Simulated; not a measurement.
# Zn2SrSb2, r2SCAN0: a self-consistent calculation at fixed positions

Program: an electronic-structure code (development build), plane waves with its own PAW datasets. The cell is strained, with displaced atoms. It was generated, and needn't be a real material.

## Input

Lengths are in Å, energies in eV and positions fractional. Keys for the starting density, mixing and convergence are left out.

```yaml
crystal:
  lattice:
    - [2.246941, 3.997601, 0.010443]
    - [-2.266535, 4.008913, 0.016943]
    - [-0.011145, 0.027112, 7.636964]
  atoms:
    - { symbol: Zn, position: [0.31214, 0.355458, 0.64449] }
    - { symbol: Zn, position: [0.677181, 0.651217, 0.372423] }
    - { symbol: Sr, position: [0.992921, 0.008427, 0.988184] }
    - { symbol: Sb, position: [0.322309, 0.331875, 0.258244] }
    - { symbol: Sb, position: [0.64386, 0.66817, 0.721636] }
kpoints:
  mp_grid: { grid: [3, 3, 1], shift: [0, 0, 0] }
magnetization:
  spin_polarized: false
scf:
  occupations: { method: gaussian, width: 0.1832 }
hamiltonian:
  pseudopotentials: { kind: paw }
  xc: r2scan0
basis:
  ecutwfc: 500
```

## Result

The hybrid ran on the mesh above. Its free energy and density were then corrected to a 5×5×3 mesh, by adding the change that an r2SCAN run showed between the two meshes.

- Free energy: -23204.6525 eV per cell, -4640.9305 eV per atom (its zero depends on the PAW datasets)
- Valence electrons: 64
- k-points at the start of the run: 5
- Spin: not polarised

Electrons near each atom are the smooth valence density's integral over a sphere (radii in Å: Zn 1.40, Sr 1.40, Sb 1.40). The spheres may overlap, only waves up to 11 Å⁻¹ are summed, and the values aren't ionic charges.

| Atom | Electrons |
|---|---|
| Zn 1 | 11.06 |
| Zn 2 | 11.08 |
| Sr 3 | 8.00 |
| Sb 4 | 13.26 |
| Sb 5 | 13.34 |

Long-wave Fourier components of the smooth valence density, as its integral over the cell times exp(-iG·r), in electrons:

| h k l | d, Å | Re | Im |
|---|---|---|---|
| 0 0 1 | 7.637 | -9.32 | 1.12 |
| 1 1 0 | 4.003 | -13.6 | -1.29 |
| 0 1 0 | 3.940 | -16.1 | -0.08 |
| 1 0 0 | 3.923 | -13.3 | -1.23 |
| 0 0 2 | 3.818 | -17.4 | -1.43 |
| 1 1 1 | 3.556 | 17.8 | 3.82 |
| 1 1 -1 | 3.535 | 6.60 | 0.02 |
| 0 1 1 | 3.510 | 7.21 | -2.28 |
| 0 1 -1 | 3.493 | 19.9 | -1.98 |
| 1 0 1 | 3.491 | 7.25 | -2.37 |
| 1 0 -1 | 3.489 | 15.9 | -0.06 |
| 1 1 2 | 2.773 | 23.4 | 0.22 |
| 1 1 -2 | 2.753 | 2.29 | -2.39 |
| 0 1 2 | 2.750 | 3.89 | 3.27 |

This state isn't known to be the ground state.
